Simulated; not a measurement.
# YSe6LiCs, PBE: a self-consistent calculation at fixed positions

Program: an electronic-structure code (development build), plane waves with its own PAW datasets. The cell is a crystal's, with a point defect. It was generated, and needn't be a real material.

## Input

Lengths are in Å, energies in eV and positions fractional. Keys for the starting density, mixing and convergence are left out.

```yaml
crystal:
  lattice:
    - [0.184716, 5.17667, 5.198957]
    - [5.344363, 0.030804, 5.352868]
    - [5.192049, 5.178267, 0.183118]
  atoms:
    - { symbol: "Y", position: [0.995801, 0.007424, 0.994239] }
    - { symbol: Se, position: [0.738334, 0.254262, 0.255149] }
    - { symbol: Se, position: [0.262922, 0.741911, 0.25199] }
    - { symbol: Se, position: [0.251575, 0.756528, 0.751551] }
    - { symbol: Se, position: [0.746815, 0.256465, 0.753306] }
    - { symbol: Se, position: [0.252963, 0.251617, 0.743686] }
    - { symbol: Se, position: [0.74626, 0.764903, 0.244758] }
    - { symbol: Li, position: [0.501557, 0.512451, 0.499983] }
    - { symbol: Cs, position: [0.245233, 0.251163, 0.249589] }
kpoints:
  mp_grid: { grid: [3, 3, 3], shift: [0.0, 0.5, 0.0] }
magnetization:
  spin_polarized: false
scf:
  occupations: { method: fermi_dirac }
  lower_state_search: "off"
hamiltonian:
  pseudopotentials: { kind: paw }
  xc: pbe
basis:
  ecutwfc: 420
```

## Result

- Free energy: -42541.1144 eV per cell, -4726.7905 eV per atom (its zero depends on the PAW datasets)
- Energy extrapolated to zero smearing: -42540.9494 eV per cell
- Valence electrons: 119
- k-points at the start of the run: 14
- Spin: not polarised

Electrons near each atom are the smooth valence density's integral over a sphere (radii in Å: Y 1.40, Se 1.40, Li 1.40, Cs 1.40). The spheres may overlap, only waves up to 11 Å⁻¹ are summed, and the values aren't ionic charges.

| Atom | Electrons |
|---|---|
| Y 1 | 9.36 |
| Se 2 | 14.78 |
| Se 3 | 14.75 |
| Se 4 | 14.83 |
| Se 5 | 14.86 |
| Se 6 | 14.79 |
| Se 7 | 14.83 |
| Li 8 | 2.95 |
| Cs 9 | 6.73 |

Long-wave Fourier components of the smooth valence density, as its integral over the cell times exp(-iG·r), in electrons:

| h k l | d, Å | Re | Im |
|---|---|---|---|
| 1 1 1 | 6.126 | 7.95 | 6.99 |
| 0 1 0 | 6.077 | 6.38 | -6.90 |
| 0 0 1 | 5.844 | 5.93 | -6.10 |
| 1 0 0 | 5.842 | 3.19 | -6.16 |
| 1 1 0 | 5.176 | 32.2 | 0.09 |
| 0 1 1 | 5.168 | 32.2 | 0.53 |
| 1 0 1 | 5.162 | 32.2 | 2.98 |
| 1 2 1 | 3.782 | -11.4 | 1.62 |
| 2 1 1 | 3.665 | -11.5 | 2.54 |
| 1 1 2 | 3.663 | -11.5 | 3.35 |
| 0 1 -1 | 3.645 | -11.4 | 0.54 |
| 1 -1 0 | 3.641 | -11.5 | 1.36 |
| 1 0 -1 | 3.544 | -11.6 | -0.76 |
| 2 2 1 | 3.183 | 4.69 | -2.90 |

This state isn't known to be the ground state.
